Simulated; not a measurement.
# CsF5Nb, r2SCAN: a self-consistent calculation at fixed positions

Program: an electronic-structure code (development build), plane waves with its own PAW datasets. The cell is a crystal's, with a point defect. It was generated, and needn't be a real material.

## Input

Lengths are in Å, energies in eV and positions fractional. Keys for the starting density, mixing and convergence are left out.

```yaml
crystal:
  lattice:
    - [3.659046, 2.273653, 2.709363]
    - [-3.762388, 2.363856, 2.783469]
    - [0.026447, -4.44776, 2.588048]
  atoms:
    - { symbol: Cs, position: [0.000805, 0.997688, 0.008502] }
    - { symbol: F, position: [0.210079, 0.584731, 0.302802] }
    - { symbol: F, position: [0.311122, 0.203273, 0.573362] }
    - { symbol: F, position: [0.585199, 0.308781, 0.20694] }
    - { symbol: F, position: [0.691927, 0.789933, 0.415965] }
    - { symbol: F, position: [0.413951, 0.689014, 0.785814] }
    - { symbol: Nb, position: [0.495308, 0.500723, 0.499472] }
kpoints:
  mp_grid: { grid: [4, 4, 4], shift: [0.5, 0.5, 0.0] }
magnetization:
  spin_polarized: false
scf:
  occupations: { method: fermi_dirac }
  lower_state_search: "off"
hamiltonian:
  pseudopotentials: { kind: paw }
  xc: r2scan
basis:
  ecutwfc: 500
```

## Result

- Free energy: -14303.9197 eV per cell, -2043.4171 eV per atom (its zero depends on the PAW datasets)
- Energy extrapolated to zero smearing: -14303.8267 eV per cell
- Valence electrons: 57
- k-points at the start of the run: 32
- Spin: not polarised

Electrons near each atom are the smooth valence density's integral over a sphere (radii in Å: Cs 1.40, F 0.96, Nb 1.40). The spheres may overlap, only waves up to 11 Å⁻¹ are summed, and the values aren't ionic charges.

| Atom | Electrons |
|---|---|
| Cs 1 | 6.69 |
| F 2 | 6.84 |
| F 3 | 6.78 |
| F 4 | 6.83 |
| F 5 | 6.78 |
| F 6 | 6.86 |
| Nb 7 | 13.06 |

Long-wave Fourier components of the smooth valence density, as its integral over the cell times exp(-iG·r), in electrons:

| h k l | d, Å | Re | Im |
|---|---|---|---|
| 0 1 0 | 5.195 | -10.7 | 3.51 |
| 0 0 1 | 5.068 | -14.3 | -6.90 |
| 1 0 0 | 5.050 | -18.2 | -6.62 |
| 0 1 -1 | 3.892 | 13.0 | -5.90 |
| 1 0 -1 | 3.813 | 7.52 | 3.98 |
| 1 -1 0 | 3.709 | 15.8 | 4.20 |
| 1 1 0 | 3.539 | 10.8 | 5.92 |
| 0 1 1 | 3.411 | 6.72 | 3.46 |
| 1 0 1 | 3.381 | 17.7 | 0.82 |
| 1 1 -1 | 3.171 | -3.22 | -0.37 |
| 1 -1 1 | 3.001 | -14.4 | 1.78 |
| 1 -1 -1 | 2.986 | -6.90 | -4.65 |
| 1 1 1 | 2.691 | 17.3 | -2.63 |
| 0 2 0 | 2.598 | -5.80 | -4.90 |

This state isn't known to be the ground state.
